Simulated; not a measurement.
# PN, PBE: a self-consistent calculation at fixed positions

Program: an electronic-structure code (development build), plane waves with its own PAW datasets. The system is an isolated atom, molecule or cluster in a periodic box.

## Input

Lengths are in Å, energies in eV and positions fractional. Keys for the starting density, mixing and convergence are left out.

```yaml
crystal:
  lattice:
    - [12.017912, 0.0, 0.0]
    - [0.0, 12.407231, 0.0]
    - [0.0, 0.0, 10.053487]
  atoms:
    - { symbol: P, position: [0.055133, 0.406185, 0.958108] }
    - { symbol: "N", position: [0.187107, 0.27226, 0.925223] }
kpoints:
  mp_grid: { grid: [1, 1, 1], shift: [0.0, 0.0, 0.0] }
magnetization:
  spin_polarized: false
scf:
  occupations: { method: fermi_dirac }
  lower_state_search: "off"
hamiltonian:
  pseudopotentials: { kind: paw }
  xc: pbe
basis:
  ecutwfc: 420
```

## Result

- Free energy: -1131.7597 eV per cell, -565.8798 eV per atom (its zero depends on the PAW datasets)
- Energy extrapolated to zero smearing: -1131.7551 eV per cell
- Valence electrons: 10
- k-points at the start of the run: 1
- Spin: not polarised

Electrons near each atom are the smooth valence density's integral over a sphere (radii in Å: P 1.39, N 1.02). The spheres may overlap, only waves up to 11 Å⁻¹ are summed, and the values aren't ionic charges.

| Atom | Electrons |
|---|---|
| P 1 | 3.67 |
| N 2 | 4.08 |

Long-wave Fourier components of the smooth valence density, as its integral over the cell times exp(-iG·r), in electrons:

| h k l | d, Å | Re | Im |
|---|---|---|---|
| 0 1 0 | 12.407 | -4.44 | -7.51 |
| 1 0 0 | 12.018 | 6.15 | -6.18 |
| 0 0 1 | 10.053 | 8.61 | 3.38 |
| 1 1 0 | 8.632 | -8.78 | -2.24 |
| 1 -1 0 | 8.632 | 1.74 | 5.93 |
| 0 1 1 | 7.811 | -1.12 | -7.63 |
| 0 1 -1 | 7.811 | -6.61 | -5.25 |
| 1 0 1 | 7.711 | 7.69 | -3.45 |
| 1 0 -1 | 7.711 | 2.97 | -7.13 |
| 1 1 1 | 6.549 | -6.80 | -4.92 |
| 1 1 -1 | 6.549 | -8.34 | 1.07 |
| 1 -1 1 | 6.549 | -0.48 | 6.34 |
| 1 -1 -1 | 6.549 | 3.31 | 3.90 |
| 0 2 0 | 6.204 | -3.03 | 4.73 |

This state isn't known to be the ground state.
